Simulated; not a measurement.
# O4Zr2, r2SCAN: a self-consistent calculation at fixed positions

Program: an electronic-structure code (development build), plane waves with its own PAW datasets. The cell is strained, with displaced atoms. It was generated, and needn't be a real material.

## Input

Lengths are in Å, energies in eV and positions fractional. Keys for the starting density, mixing and convergence are left out.

```yaml
crystal:
  lattice:
    - [3.56201844, -0.01004121, 0.00114807]
    - [-0.01004121, 3.57230691, 0.02328374]
    - [0.00165638, 0.03359259, 5.06138021]
  atoms:
    - { symbol: O, position: [0.99024385, 0.50663503, 0.05472574] }
    - { symbol: O, position: [0.9869732, 0.49425896, 0.56524287] }
    - { symbol: O, position: [0.47898873, 0.97772644, 0.43500836] }
    - { symbol: O, position: [0.50679476, 0.96815465, 0.97637871] }
    - { symbol: Zr, position: [0.97425631, 0.00593977, 0.00161638] }
    - { symbol: Zr, position: [0.49930684, 0.50132497, 0.50828451] }
kpoints:
  mp_grid: { grid: [5, 5, 4], shift: [0.5, 0.5, 0.5] }
magnetization:
  spin_polarized: false
scf:
  occupations: { method: fermi_dirac }
  lower_state_search: "off"
hamiltonian:
  pseudopotentials: { kind: paw }
  xc: r2scan
basis:
  ecutwfc: 500
```

## Result

- Free energy: -10665.3242 eV per cell, -1777.5540 eV per atom (its zero depends on the PAW datasets)
- Energy extrapolated to zero smearing: -10665.3242 eV per cell
- Valence electrons: 48
- k-points at the start of the run: 50
- Spin: not polarised

Electrons near each atom are the smooth valence density's integral over a sphere (radii in Å: O 0.95, Zr 1.40). The spheres may overlap, only waves up to 11 Å⁻¹ are summed, and the values aren't ionic charges.

| Atom | Electrons |
|---|---|
| O 1 | 6.07 |
| O 2 | 6.08 |
| O 3 | 6.06 |
| O 4 | 6.14 |
| Zr 5 | 12.26 |
| Zr 6 | 12.01 |

Long-wave Fourier components of the smooth valence density, as its integral over the cell times exp(-iG·r), in electrons:

| h k l | d, Å | Re | Im |
|---|---|---|---|
| 0 0 1 | 5.061 | 0.59 | -0.68 |
| 0 1 0 | 3.572 | -0.15 | 1.52 |
| 1 0 0 | 3.562 | -0.04 | 1.38 |
| 0 1 1 | 2.937 | 12.0 | -1.38 |
| 1 0 1 | 2.914 | 10.9 | 2.62 |
| 1 0 -1 | 2.912 | 11.5 | 0.61 |
| 0 1 -1 | 2.900 | 11.4 | 2.08 |
| 0 0 2 | 2.530 | 22.6 | -2.02 |
| 1 -1 0 | 2.529 | -6.69 | 1.43 |
| 1 1 0 | 2.515 | -6.54 | -1.71 |
| 1 -1 -1 | 2.271 | -0.12 | 0.56 |
| 1 1 1 | 2.261 | -0.63 | 1.98 |
| 1 -1 1 | 2.255 | -0.46 | 2.23 |
| 1 1 -1 | 2.244 | -0.32 | 0.37 |

This state isn't known to be the ground state.
